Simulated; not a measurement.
# SrRuO3, HSE06: a self-consistent calculation at fixed positions

Program: an electronic-structure code (development build), plane waves with its own PAW datasets. The cell is a known structure type with other elements put in, at an estimated volume. It was generated, and needn't be a real material.

## Input

Lengths are in Å, energies in eV and positions fractional. Keys for the starting density, mixing and convergence are left out.

```yaml
crystal:
  lattice:
    - [3.846806, 0.0, 0.0]
    - [0.0, 3.846806, 0.0]
    - [0.0, 0.0, 3.846806]
  atoms:
    - { symbol: Sr, position: [0.0, 0.0, 0.0] }
    - { symbol: Ru, position: [0.5, 0.5, 0.5], spin: 2.0 }
    - { symbol: O, position: [0.5, 0.5, 0.0] }
    - { symbol: O, position: [0.0, 0.5, 0.5] }
    - { symbol: O, position: [0.5, 0.0, 0.5] }
kpoints:
  mp_grid: { grid: [5, 5, 5], shift: [0, 0, 0] }
magnetization:
  spin_polarized: true
scf:
  occupations: { method: cold, width: 0.0417 }
hamiltonian:
  pseudopotentials: { kind: paw }
  xc: hse06
basis:
  ecutwfc: 420
```

## Result

- Free energy: -11130.2137 eV per cell, -2226.0427 eV per atom (its zero depends on the PAW datasets)
- Energy extrapolated to zero smearing: -11130.2136 eV per cell
- Valence electrons: 44
- k-points at the start of the run: 10
- Spin: collinear
- Total spin moment of the cell: about 2.0 μB

Electrons near each atom are the smooth valence density's integral over a sphere (radii in Å: Sr 1.40, Ru 1.40, O 0.95). The spheres may overlap, only waves up to 11 Å⁻¹ are summed, and the values aren't ionic charges. The spin moments are the program's own, from other spheres that don't overlap.

| Atom | Electrons | Spin moment, μB |
|---|---|---|
| Sr 1 | 8.07 | 0.00 |
| Ru 2 | 16.23 | 1.09 |
| O 3 | 5.83 | 0.18 |
| O 4 | 5.83 | 0.17 |
| O 5 | 5.83 | 0.18 |

Long-wave Fourier components of the smooth valence density, as its integral over the cell times exp(-iG·r), in electrons:

| h k l | d, Å | Re | Im |
|---|---|---|---|
| 0 0 1 | 3.847 | -10.5 | 0.00 |
| 0 1 0 | 3.847 | -10.5 | 0.00 |
| 1 0 0 | 3.847 | -10.4 | 0.00 |
| 0 1 1 | 2.720 | 8.45 | 0.00 |
| 0 1 -1 | 2.720 | 8.45 | 0.00 |
| 1 0 1 | 2.720 | 8.45 | 0.00 |
| 1 0 -1 | 2.720 | 8.45 | 0.00 |
| 1 1 0 | 2.720 | 8.45 | 0.00 |
| 1 -1 0 | 2.720 | 8.45 | 0.00 |
| 1 1 1 | 2.221 | 6.58 | 0.00 |
| 1 1 -1 | 2.221 | 6.58 | 0.00 |
| 1 -1 1 | 2.221 | 6.58 | 0.00 |
| 1 -1 -1 | 2.221 | 6.58 | 0.00 |
| 0 0 2 | 1.923 | 16.0 | 0.00 |

This state isn't known to be the ground state.
